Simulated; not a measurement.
# K4InP2, PBEsol: a self-consistent calculation at fixed positions

Program: an electronic-structure code (development build), plane waves with its own PAW datasets. The cell is a known structure type with other elements put in, at an estimated volume. It was generated, and needn't be a real material.

## Input

Lengths are in Å, energies in eV and positions fractional. Keys for the starting density, mixing and convergence are left out.

```yaml
crystal:
  lattice:
    - [2.833797, 4.90828, 0.0]
    - [-2.833797, 4.90828, 0.0]
    - [0.0, -3.272183, 8.986929]
  atoms:
    - { symbol: K, position: [0.3891, 0.3891, 0.1673] }
    - { symbol: K, position: [0.6109, 0.6109, 0.8327] }
    - { symbol: In, position: [0.0, 0.0, 0.0] }
    - { symbol: P, position: [0.0883, 0.0883, 0.2649] }
    - { symbol: P, position: [0.9117, 0.9117, 0.7351] }
    - { symbol: K, position: [0.208, 0.208, 0.624] }
    - { symbol: K, position: [0.792, 0.792, 0.376] }
kpoints:
  mp_grid: { grid: [4, 4, 2], shift: [0.0, 0.0, 0.5] }
magnetization:
  spin_polarized: false
scf:
  occupations: { method: gaussian, width: 0.0139 }
  lower_state_search: "off"
hamiltonian:
  pseudopotentials: { kind: paw }
  xc: pbesol
basis:
  ecutwfc: 420
```

## Result

- Free energy: -13071.1953 eV per cell, -1867.3136 eV per atom (its zero depends on the PAW datasets)
- Energy extrapolated to zero smearing: -13071.1946 eV per cell
- Valence electrons: 59
- k-points at the start of the run: 10
- Spin: not polarised

Electrons near each atom are the smooth valence density's integral over a sphere (radii in Å: K 1.40, In 1.40, P 1.39). The spheres may overlap, only waves up to 11 Å⁻¹ are summed, and the values aren't ionic charges.

| Atom | Electrons |
|---|---|
| K 1 | 7.84 |
| K 2 | 7.84 |
| In 3 | 11.63 |
| P 4 | 4.35 |
| P 5 | 4.35 |
| K 6 | 7.83 |
| K 7 | 7.83 |

Long-wave Fourier components of the smooth valence density, as its integral over the cell times exp(-iG·r), in electrons:

| h k l | d, Å | Re | Im |
|---|---|---|---|
| 0 0 1 | 8.987 | 7.69 | 0.00 |
| 1 1 -1 | 4.829 | 9.40 | 0.00 |
| 0 1 0 | 4.829 | 9.40 | 0.00 |
| 1 0 0 | 4.829 | 9.40 | 0.00 |
| 1 1 0 | 4.612 | 3.86 | 0.00 |
| 0 1 -1 | 4.612 | 3.87 | 0.00 |
| 1 0 -1 | 4.612 | 3.87 | 0.00 |
| 0 0 2 | 4.494 | -3.46 | 0.00 |
| 0 1 1 | 3.968 | 0.17 | 0.00 |
| 1 0 1 | 3.968 | 0.17 | 0.00 |
| 1 1 -2 | 3.968 | 0.17 | 0.00 |
| 0 1 -2 | 3.630 | 26.2 | 0.00 |
| 1 0 -2 | 3.630 | 26.2 | 0.00 |
| 1 1 1 | 3.630 | 26.2 | 0.00 |

This state isn't known to be the ground state.
